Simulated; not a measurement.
# Mn12Pr, r2SCAN: a self-consistent calculation at fixed positions

Program: an electronic-structure code (development build), plane waves with its own PAW datasets. The cell is a known structure type with other elements put in, at an estimated volume. It was generated, and needn't be a real material.

## Input

Lengths are in Å, energies in eV and positions fractional. Keys for the starting density, mixing and convergence are left out.

```yaml
crystal:
  lattice:
    - [0.0, 0.0, 4.75291538]
    - [4.28163555, -4.28163555, 2.37645769]
    - [4.28163555, 4.28163555, -2.37645769]
  atoms:
    - { symbol: Mn, position: [0.0, 0.36, 0.36] }
    - { symbol: Mn, position: [0.36, 0.64, 0.36] }
    - { symbol: Mn, position: [0.0, 0.64, 0.64] }
    - { symbol: Mn, position: [0.64, 0.36, 0.64] }
    - { symbol: Mn, position: [0.5, 0.0, 0.5] }
    - { symbol: Mn, position: [0.5, 0.5, 0.0] }
    - { symbol: Mn, position: [0.0, 0.0, 0.5] }
    - { symbol: Mn, position: [0.0, 0.5, 0.0] }
    - { symbol: Mn, position: [0.5, 0.78, 0.78] }
    - { symbol: Mn, position: [0.28, 0.22, 0.78] }
    - { symbol: Mn, position: [0.5, 0.22, 0.22] }
    - { symbol: Mn, position: [0.72, 0.78, 0.22] }
    - { symbol: Pr, position: [0.0, 0.0, 0.0] }
kpoints:
  mp_grid: { grid: [4, 3, 3], shift: [0.5, 0.5, 0.5] }
magnetization:
  spin_polarized: false
scf:
  occupations: { method: methfessel_paxton, width: 0.0425 }
  lower_state_search: standard
hamiltonian:
  pseudopotentials: { kind: paw }
  xc: r2scan
basis:
  ecutwfc: 500
```

## Result

- Free energy: -53787.1314 eV per cell, -4137.4716 eV per atom (its zero depends on the PAW datasets)
- Energy extrapolated to zero smearing: -53787.1315 eV per cell
- Valence electrons: 193
- k-points at the start of the run: 12
- Spin: not polarised

Electrons near each atom are the smooth valence density's integral over a sphere (radii in Å: Mn 1.40, Pr 1.40). The spheres may overlap, only waves up to 11 Å⁻¹ are summed, and the values aren't ionic charges.

| Atom | Electrons |
|---|---|
| Mn 1 | 14.65 |
| Mn 2 | 14.65 |
| Mn 3 | 14.65 |
| Mn 4 | 14.65 |
| Mn 5 | 15.02 |
| Mn 6 | 15.02 |
| Mn 7 | 15.02 |
| Mn 8 | 15.02 |
| Mn 9 | 14.83 |
| Mn 10 | 14.83 |
| Mn 11 | 14.83 |
| Mn 12 | 14.83 |
| Pr 13 | 10.49 |

Long-wave Fourier components of the smooth valence density, as its integral over the cell times exp(-iG·r), in electrons:

| h k l | d, Å | Re | Im |
|---|---|---|---|
| 0 0 1 | 6.055 | -14.1 | 0.00 |
| 0 1 0 | 6.055 | -14.1 | 0.00 |
| 0 1 1 | 4.282 | -19.4 | 0.00 |
| 0 1 -1 | 4.282 | -19.4 | 0.00 |
| 1 0 0 | 4.156 | -12.1 | 0.00 |
| 1 0 -1 | 4.156 | -12.1 | 0.00 |
| 1 1 0 | 4.156 | -12.1 | 0.00 |
| 1 1 -1 | 4.156 | -12.1 | 0.00 |
| 0 0 2 | 3.028 | 0.71 | 0.00 |
| 0 2 0 | 3.028 | 0.71 | 0.00 |
| 1 0 1 | 2.982 | 3.77 | 0.00 |
| 1 0 -2 | 2.982 | 3.77 | 0.00 |
| 1 1 1 | 2.982 | 3.77 | 0.00 |
| 1 1 -2 | 2.982 | 3.77 | 0.00 |

This state isn't known to be the ground state.
